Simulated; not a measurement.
# CaBiC2O6, a composed functional: a self-consistent calculation at fixed positions

Program: an electronic-structure code (development build), plane waves with its own PAW datasets. The cell is a known structure type with other elements put in, at an estimated volume. It was generated, and needn't be a real material.

## Input

Lengths are in Å, energies in eV and positions fractional. Keys for the starting density, mixing and convergence are left out.

```yaml
crystal:
  lattice:
    - [5.071432, 0.0, 0.0]
    - [-2.535716, 4.391994, 0.0]
    - [-2.535716, 1.463998, 5.629528]
  atoms:
    - { symbol: Ca, position: [0.0, 0.0, 0.0] }
    - { symbol: Bi, position: [0.5, 0.5, 0.5] }
    - { symbol: C, position: [0.2431, 0.7569, 0.7293] }
    - { symbol: C, position: [0.7569, 0.2431, 0.2707] }
    - { symbol: O, position: [0.4922, 0.7203, 0.732] }
    - { symbol: O, position: [0.2797, 0.0399, 0.732] }
    - { symbol: O, position: [0.9601, 0.5078, 0.732] }
    - { symbol: O, position: [0.5078, 0.2797, 0.268] }
    - { symbol: O, position: [0.7203, 0.9601, 0.268] }
    - { symbol: O, position: [0.0399, 0.4922, 0.268] }
kpoints:
  mp_grid: { grid: [4, 4, 3], shift: [0.0, 0.0, 0.0] }
magnetization:
  spin_polarized: false
scf:
  occupations: { method: fermi_dirac }
  lower_state_search: "off"
hamiltonian:
  pseudopotentials: { kind: paw }
  xc: { exchange: { pbe: 0.59, slater: 0.41 }, correlation: lyp }
basis:
  ecutwfc: 420
```

## Result

- Free energy: -17853.9464 eV per cell, -1785.3946 eV per atom (its zero depends on the PAW datasets)
- Energy extrapolated to zero smearing: -17853.8760 eV per cell
- Valence electrons: 69
- k-points at the start of the run: 26
- Spin: not polarised

Electrons near each atom are the smooth valence density's integral over a sphere (radii in Å: Ca 1.40, Bi 1.40, C 1.06, O 0.95). The spheres may overlap, only waves up to 11 Å⁻¹ are summed, and the values aren't ionic charges.

| Atom | Electrons |
|---|---|
| Ca 1 | 8.37 |
| Bi 2 | 12.99 |
| C 3 | 5.22 |
| C 4 | 5.22 |
| O 5 | 5.87 |
| O 6 | 5.87 |
| O 7 | 5.87 |
| O 8 | 5.87 |
| O 9 | 5.87 |
| O 10 | 5.87 |

Long-wave Fourier components of the smooth valence density, as its integral over the cell times exp(-iG·r), in electrons:

| h k l | d, Å | Re | Im |
|---|---|---|---|
| 0 0 1 | 5.630 | -8.54 | 0.00 |
| 0 1 0 | 4.251 | -5.37 | 0.00 |
| 1 0 0 | 4.251 | -5.37 | 0.00 |
| 1 -1 -1 | 4.251 | -5.37 | 0.00 |
| 0 1 1 | 3.897 | 3.74 | 0.00 |
| 1 0 -1 | 3.897 | 3.74 | 0.00 |
| 1 -1 0 | 3.897 | 3.74 | 0.00 |
| 0 1 -1 | 3.044 | 24.9 | 0.00 |
| 1 0 1 | 3.044 | 24.9 | 0.00 |
| 1 -1 -2 | 3.044 | 24.9 | 0.00 |
| 0 0 2 | 2.815 | -15.9 | 0.00 |
| 0 1 2 | 2.678 | 1.98 | 0.00 |
| 1 0 -2 | 2.678 | 1.98 | 0.00 |
| 1 -1 1 | 2.678 | 1.98 | 0.00 |

This state isn't known to be the ground state.
